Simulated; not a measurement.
# O4Y2Fe2Cl2, a composed functional: a self-consistent calculation at fixed positions

Program: an electronic-structure code (development build), plane waves with its own PAW datasets. The cell is a known structure type with other elements put in, at an estimated volume. It was generated, and needn't be a real material.

## Input

Lengths are in Å, energies in eV and positions fractional. Keys for the starting density, mixing and convergence are left out.

```yaml
crystal:
  lattice:
    - [0.0, 3.82397004, 0.0]
    - [4.99423636, -1.91198502, 0.0]
    - [2.03606444, 0.0, -8.46130211]
  atoms:
    - { symbol: O, position: [0.6815, 0.363, 0.9461] }
    - { symbol: O, position: [0.3185, 0.637, 0.0539] }
    - { symbol: "Y", position: [0.6079, 0.2158, 0.7065] }
    - { symbol: "Y", position: [0.3921, 0.7842, 0.2935] }
    - { symbol: Fe, position: [0.1372, 0.2744, 0.9999] }
    - { symbol: Fe, position: [0.8628, 0.7256, 0.0001] }
    - { symbol: Cl, position: [0.3354, 0.6708, 0.6245] }
    - { symbol: Cl, position: [0.6646, 0.3292, 0.3755] }
    - { symbol: O, position: [0.0253, 0.0506, 0.8367] }
    - { symbol: O, position: [0.9747, 0.9494, 0.1633] }
kpoints:
  mp_grid: { grid: [5, 4, 2], shift: [0.5, 0.0, 0.0] }
magnetization:
  spin_polarized: false
scf:
  occupations: { method: methfessel_paxton, width: 0.0213 }
  lower_state_search: "off"
hamiltonian:
  pseudopotentials: { kind: paw }
  xc: { exchange: { pbe: 0.13, b88: 0.87 }, correlation: lyp }
basis:
  ecutwfc: 420
```

## Result

- Free energy: -21147.3266 eV per cell, -2114.7327 eV per atom (its zero depends on the PAW datasets)
- Energy extrapolated to zero smearing: -21147.3267 eV per cell
- Valence electrons: 92
- k-points at the start of the run: 22
- Spin: not polarised

Electrons near each atom are the smooth valence density's integral over a sphere (radii in Å: O 0.95, Y 1.40, Fe 1.40, Cl 1.28). The spheres may overlap, only waves up to 11 Å⁻¹ are summed, and the values aren't ionic charges.

| Atom | Electrons |
|---|---|
| O 1 | 5.69 |
| O 2 | 5.69 |
| Y 3 | 8.87 |
| Y 4 | 8.87 |
| Fe 5 | 16.29 |
| Fe 6 | 16.29 |
| Cl 7 | 6.27 |
| Cl 8 | 6.27 |
| O 9 | 5.73 |
| O 10 | 5.73 |

Long-wave Fourier components of the smooth valence density, as its integral over the cell times exp(-iG·r), in electrons:

| h k l | d, Å | Re | Im |
|---|---|---|---|
| 0 0 1 | 8.461 | 33.2 | 0.00 |
| 0 1 0 | 4.856 | -2.79 | 0.00 |
| 0 1 1 | 4.714 | 10.7 | 0.00 |
| 0 0 2 | 4.231 | 17.6 | 0.00 |
| 0 1 -1 | 3.841 | -14.8 | 0.00 |
| 0 1 2 | 3.639 | -6.76 | 0.00 |
| 1 0 0 | 3.558 | 7.73 | 0.00 |
| 1 -1 0 | 3.558 | 7.73 | 0.00 |
| 1 0 1 | 3.385 | 18.5 | 0.00 |
| 1 -1 -1 | 3.385 | 18.5 | 0.00 |
| 1 0 -1 | 3.184 | 25.3 | 0.00 |
| 1 -1 1 | 3.184 | 25.3 | 0.00 |
| 0 1 -2 | 2.874 | -21.0 | 0.00 |
| 1 0 2 | 2.846 | 7.80 | 0.00 |

This state isn't known to be the ground state.
